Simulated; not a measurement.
# CaTiP2O6, a composed functional: a self-consistent calculation at fixed positions

Program: an electronic-structure code (development build), plane waves with its own PAW datasets. The cell is a known structure type with other elements put in, at an estimated volume. It was generated, and needn't be a real material.

## Input

Lengths are in Å, energies in eV and positions fractional. Keys for the starting density, mixing and convergence are left out.

```yaml
crystal:
  lattice:
    - [5.13315448, 0.0, 0.0]
    - [-2.56657724, 4.44544458, 0.0]
    - [-2.56657724, 1.48181083, 5.69602927]
  atoms:
    - { symbol: Ca, position: [0.0, 0.0, 0.0] }
    - { symbol: Ti, position: [0.5, 0.5, 0.5] }
    - { symbol: P, position: [0.24293, 0.75707, 0.72879] }
    - { symbol: P, position: [0.75707, 0.24293, 0.27121] }
    - { symbol: O, position: [0.49182, 0.72058, 0.73176] }
    - { symbol: O, position: [0.27942, 0.03948, 0.73176] }
    - { symbol: O, position: [0.96052, 0.50818, 0.73176] }
    - { symbol: O, position: [0.50818, 0.27942, 0.26824] }
    - { symbol: O, position: [0.72058, 0.96052, 0.26824] }
    - { symbol: O, position: [0.03948, 0.49182, 0.26824] }
kpoints:
  mp_grid: { grid: [4, 4, 3], shift: [0.5, 0.5, 0.0] }
magnetization:
  spin_polarized: false
scf:
  occupations: { method: fermi_dirac }
  lower_state_search: "off"
hamiltonian:
  pseudopotentials: { kind: paw }
  xc: { exchange: b88, correlation: lyp }
basis:
  ecutwfc: 420
```

## Result

- Free energy: -9262.1948 eV per cell, -926.2195 eV per atom (its zero depends on the PAW datasets)
- Energy extrapolated to zero smearing: -9261.9982 eV per cell
- Valence electrons: 68
- k-points at the start of the run: 24
- Spin: not polarised

Electrons near each atom are the smooth valence density's integral over a sphere (radii in Å: Ca 1.40, Ti 1.40, P 1.39, O 0.95). The spheres may overlap, only waves up to 11 Å⁻¹ are summed, and the values aren't ionic charges.

| Atom | Electrons |
|---|---|
| Ca 1 | 8.36 |
| Ti 2 | 10.88 |
| P 3 | 11.27 |
| P 4 | 11.27 |
| O 5 | 6.08 |
| O 6 | 6.08 |
| O 7 | 6.08 |
| O 8 | 6.08 |
| O 9 | 6.08 |
| O 10 | 6.08 |

Long-wave Fourier components of the smooth valence density, as its integral over the cell times exp(-iG·r), in electrons:

| h k l | d, Å | Re | Im |
|---|---|---|---|
| 0 0 1 | 5.696 | -6.83 | 0.00 |
| 1 -1 -1 | 4.302 | -4.04 | 0.00 |
| 0 1 0 | 4.302 | -4.04 | 0.00 |
| 1 0 0 | 4.302 | -4.04 | 0.00 |
| 0 1 1 | 3.944 | 2.63 | 0.00 |
| 1 0 -1 | 3.944 | 2.63 | 0.00 |
| 1 -1 0 | 3.944 | 2.63 | 0.00 |
| 0 1 -1 | 3.080 | 23.9 | 0.00 |
| 1 0 1 | 3.080 | 23.9 | 0.00 |
| 1 -1 -2 | 3.080 | 23.9 | 0.00 |
| 0 0 2 | 2.848 | -15.7 | 0.00 |
| 0 1 2 | 2.709 | 2.09 | 0.00 |
| 1 0 -2 | 2.709 | 2.09 | 0.00 |
| 1 -1 1 | 2.709 | 2.09 | 0.00 |

This state isn't known to be the ground state.
